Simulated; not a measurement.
# Hf2Au, a composed functional: a self-consistent calculation at fixed positions

Program: an electronic-structure code (development build), plane waves with its own PAW datasets. The cell matches entry 1510176 of the Crystallography Open Database, at 0.974 times its volume per atom.

## Input

Lengths are in Å, energies in eV and positions fractional. Keys for the starting density, mixing and convergence are left out.

```yaml
crystal:
  lattice:
    - [0.0, 3.202599, 0.0]
    - [3.202599, 0.0, 0.0]
    - [1.6013, 1.6013, -5.752021]
  atoms:
    - { symbol: Hf, position: [0.34, 0.34, 0.32] }
    - { symbol: Hf, position: [0.66, 0.66, 0.68] }
    - { symbol: Au, position: [0.0, 0.0, 0.0] }
kpoints:
  mp_grid: { grid: [4, 4, 2], shift: [0, 0, 0] }
magnetization:
  spin_polarized: false
scf:
  occupations: { method: fermi_dirac }
hamiltonian:
  pseudopotentials: { kind: paw }
  xc:
    exchange: pbe
    correlation: pbe
    exx: [{ coeff: 0.295, omega: 0.63 }, { coeff: 0.097 }]
basis:
  ecutwfc: 420
```

## Result

The hybrid ran on the mesh above. Its free energy and density were then corrected to a 6×6×3 mesh, by adding the change that a PBE run showed between the two meshes.

- Free energy: -44594.4280 eV per cell, -14864.8093 eV per atom (its zero depends on the PAW datasets)
- Valence electrons: 71
- k-points at the start of the run: 14
- Spin: not polarised

Electrons near each atom are the smooth valence density's integral over a sphere (radii in Å: Hf 1.40, Au 1.40). The spheres may overlap, only waves up to 11 Å⁻¹ are summed, and the values aren't ionic charges.

| Atom | Electrons |
|---|---|
| Hf 1 | 23.97 |
| Hf 2 | 23.97 |
| Au 3 | 18.09 |

Long-wave Fourier components of the smooth valence density, as its integral over the cell times exp(-iG·r), in electrons:

| h k l | d, Å | Re | Im |
|---|---|---|---|
| 0 0 1 | 5.752 | -3.08 | 0.00 |
| 0 1 0 | 3.085 | -6.86 | 0.00 |
| 0 1 1 | 3.085 | -6.86 | 0.00 |
| 1 0 0 | 3.085 | -6.86 | 0.00 |
| 1 0 1 | 3.085 | -6.86 | 0.00 |
| 0 0 2 | 2.876 | -10.1 | 0.00 |
| 0 1 2 | 2.458 | 39.0 | 0.00 |
| 0 1 -1 | 2.458 | 39.0 | 0.00 |
| 1 0 2 | 2.458 | 39.0 | 0.00 |
| 1 0 -1 | 2.458 | 39.0 | 0.00 |
| 1 -1 0 | 2.265 | 36.1 | 0.00 |
| 1 1 1 | 2.265 | 36.1 | 0.00 |
| 1 1 0 | 2.107 | -3.24 | 0.00 |
| 1 1 2 | 2.107 | -3.24 | 0.00 |

This state isn't known to be the ground state.
